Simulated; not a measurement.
# Cl12Ru4, a composed functional: a self-consistent calculation at fixed positions

Program: an electronic-structure code (development build), plane waves with its own PAW datasets. The cell is disordered. It was generated, and needn't be a real material.

## Input

Lengths are in Å, energies in eV and positions fractional. Keys for the starting density, mixing and convergence are left out.

```yaml
crystal:
  lattice:
    - [6.188836, -2.148129, -1.861271]
    - [4.706675, 6.020678, -2.727188]
    - [-0.156219, 0.174643, 8.150312]
  atoms:
    - { symbol: Cl, position: [0.694813, 0.84977, 0.363878] }
    - { symbol: Cl, position: [0.71182, 0.039443, 0.151332] }
    - { symbol: Cl, position: [0.295061, 0.03957, 0.465062] }
    - { symbol: Cl, position: [0.657074, 0.553644, 0.424215] }
    - { symbol: Ru, position: [0.684613, 0.913953, 0.750689] }
    - { symbol: Ru, position: [0.096848, 0.685727, 0.025237] }
    - { symbol: Ru, position: [0.304343, 0.356334, 0.350721] }
    - { symbol: Ru, position: [0.617365, 0.615694, 0.918823] }
    - { symbol: Cl, position: [0.424052, 0.308911, 0.725328] }
    - { symbol: Cl, position: [0.130583, 0.771179, 0.420376] }
    - { symbol: Cl, position: [0.24854, 0.1768, 0.894508] }
    - { symbol: Cl, position: [0.942541, 0.227292, 0.076757] }
    - { symbol: Cl, position: [0.951392, 0.392305, 0.68049] }
    - { symbol: Cl, position: [0.164122, 0.851769, 0.773168] }
    - { symbol: Cl, position: [0.516963, 0.379915, 0.085537] }
    - { symbol: Cl, position: [0.334517, 0.967029, 0.123471] }
kpoints:
  mp_grid: { grid: [3, 3, 3], shift: [0.5, 0.0, 0.5] }
magnetization:
  spin_polarized: false
scf:
  occupations: { method: fermi_dirac }
  lower_state_search: "off"
hamiltonian:
  pseudopotentials: { kind: paw }
  xc:
    exchange: { pbe: { weight: 1.0, kappa: 0.546, mu: 0.1733 } }
    correlation: pbesol
basis:
  ecutwfc: 420
```

## Result

- Free energy: -36219.6032 eV per cell, -2263.7252 eV per atom (its zero depends on the PAW datasets)
- Energy extrapolated to zero smearing: -36218.9539 eV per cell
- Valence electrons: 148
- k-points at the start of the run: 14
- Spin: not polarised

Electrons near each atom are the smooth valence density's integral over a sphere (radii in Å: Cl 1.28, Ru 1.40). The spheres may overlap, only waves up to 11 Å⁻¹ are summed, and the values aren't ionic charges.

| Atom | Electrons |
|---|---|
| Cl 1 | 6.00 |
| Cl 2 | 6.01 |
| Cl 3 | 6.02 |
| Cl 4 | 5.97 |
| Ru 5 | 14.31 |
| Ru 6 | 14.33 |
| Ru 7 | 14.31 |
| Ru 8 | 14.33 |
| Cl 9 | 6.02 |
| Cl 10 | 5.98 |
| Cl 11 | 6.02 |
| Cl 12 | 6.01 |
| Cl 13 | 5.96 |
| Cl 14 | 6.01 |
| Cl 15 | 6.02 |
| Cl 16 | 6.02 |

Long-wave Fourier components of the smooth valence density, as the integral over the cell of the density times exp(-iG·r), in electrons:

| h k l | d, Å | Re | Im |
|---|---|---|---|
| 0 0 1 | 7.546 | 18.4 | 2.00 |
| 0 1 0 | 7.259 | -0.60 | 9.76 |
| 1 0 0 | 6.165 | -13.1 | -6.89 |
| 0 1 -1 | 6.024 | 5.61 | 4.02 |
| 1 1 0 | 5.672 | -14.0 | 9.94 |
| 1 1 -1 | 5.654 | 2.20 | 3.87 |
| 1 0 -1 | 5.308 | 16.4 | 6.20 |
| 0 1 1 | 4.687 | -11.9 | 13.2 |
| 1 0 1 | 4.374 | -9.84 | 4.39 |
| 1 -1 0 | 4.099 | 16.1 | -4.32 |
| 1 2 -1 | 3.922 | 5.03 | 3.10 |
| 1 1 1 | 3.892 | 19.2 | -7.69 |
| 1 1 -2 | 3.875 | 9.35 | -3.16 |
| 0 0 2 | 3.773 | 3.32 | 15.3 |

This state isn't known to be the ground state.
